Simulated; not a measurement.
# O6HfNa2Pd6, PBE: a self-consistent calculation at fixed positions

Program: an electronic-structure code (development build), plane waves with its own PAW datasets. The cell is disordered. It was generated, and needn't be a real material.

## Input

Lengths are in Å, energies in eV and positions fractional. Keys for the starting density, mixing and convergence are left out.

```yaml
crystal:
  lattice:
    - [7.220738, 1.475774, -0.977782]
    - [0.43589, 5.323282, 0.094814]
    - [0.352546, -0.083818, 5.499928]
  atoms:
    - { symbol: O, position: [0.807692, 0.437318, 0.704773] }
    - { symbol: O, position: [0.630601, 0.45796, 0.938647] }
    - { symbol: O, position: [0.861099, 0.497786, 0.419154] }
    - { symbol: O, position: [0.573914, 0.615086, 0.66082] }
    - { symbol: O, position: [0.619497, 0.017944, 0.627211] }
    - { symbol: O, position: [0.37203, 0.69292, 0.893817] }
    - { symbol: Hf, position: [0.528938, 0.822056, 0.266487] }
    - { symbol: Na, position: [0.94682, 0.990578, 0.751434] }
    - { symbol: Na, position: [0.810271, 0.129121, 0.236433] }
    - { symbol: Pd, position: [0.452145, 0.350367, 0.393422] }
    - { symbol: Pd, position: [0.131286, 0.502353, 0.588867] }
    - { symbol: Pd, position: [0.371737, 0.113194, 0.830172] }
    - { symbol: Pd, position: [0.174612, 0.727744, 0.1757] }
    - { symbol: Pd, position: [0.866197, 0.60969, 0.042138] }
    - { symbol: Pd, position: [0.157824, 0.224758, 0.195271] }
kpoints:
  mp_grid: { grid: [3, 4, 4], shift: [0.5, 0.0, 0.5] }
magnetization:
  spin_polarized: false
scf:
  occupations: { method: fermi_dirac }
  lower_state_search: "off"
hamiltonian:
  pseudopotentials: { kind: paw }
  xc: pbe
basis:
  ecutwfc: 420
```

## Result

- Free energy: -63918.8581 eV per cell, -4261.2572 eV per atom (its zero depends on the PAW datasets)
- Energy extrapolated to zero smearing: -63918.6709 eV per cell
- Valence electrons: 188
- k-points at the start of the run: 24
- Spin: not polarised

Electrons near each atom are the smooth valence density's integral over a sphere (radii in Å: O 0.95, Hf 1.40, Na 1.40, Pd 1.40). The spheres may overlap, only waves up to 11 Å⁻¹ are summed, and the values aren't ionic charges.

| Atom | Electrons |
|---|---|
| O 1 | 5.45 |
| O 2 | 5.43 |
| O 3 | 5.52 |
| O 4 | 5.42 |
| O 5 | 5.50 |
| O 6 | 5.41 |
| Hf 7 | 23.74 |
| Na 8 | 8.39 |
| Na 9 | 8.49 |
| Pd 10 | 17.34 |
| Pd 11 | 17.24 |
| Pd 12 | 17.17 |
| Pd 13 | 17.37 |
| Pd 14 | 17.41 |
| Pd 15 | 17.37 |

Long-wave Fourier components of the smooth valence density, as its integral over the cell times exp(-iG·r), in electrons:

| h k l | d, Å | Re | Im |
|---|---|---|---|
| 1 0 0 | 7.127 | -12.2 | -14.4 |
| 0 0 1 | 5.495 | 4.23 | -26.3 |
| 0 1 0 | 5.134 | -17.4 | 6.60 |
| 1 1 0 | 4.849 | -27.6 | -6.32 |
| 1 0 -1 | 4.524 | 17.0 | -3.78 |
| 1 0 1 | 4.198 | 4.48 | 3.90 |
| 0 1 1 | 3.807 | 21.9 | 12.0 |
| 1 -1 0 | 3.709 | -7.11 | 0.39 |
| 0 1 -1 | 3.699 | -1.00 | 14.5 |
| 1 1 -1 | 3.682 | 7.79 | -18.6 |
| 1 1 1 | 3.591 | -8.33 | -17.1 |
| 2 0 0 | 3.564 | 11.2 | -0.49 |
| 2 1 0 | 3.400 | 19.5 | 17.4 |
| 1 -1 -1 | 3.165 | -16.4 | -21.9 |

This state isn't known to be the ground state.
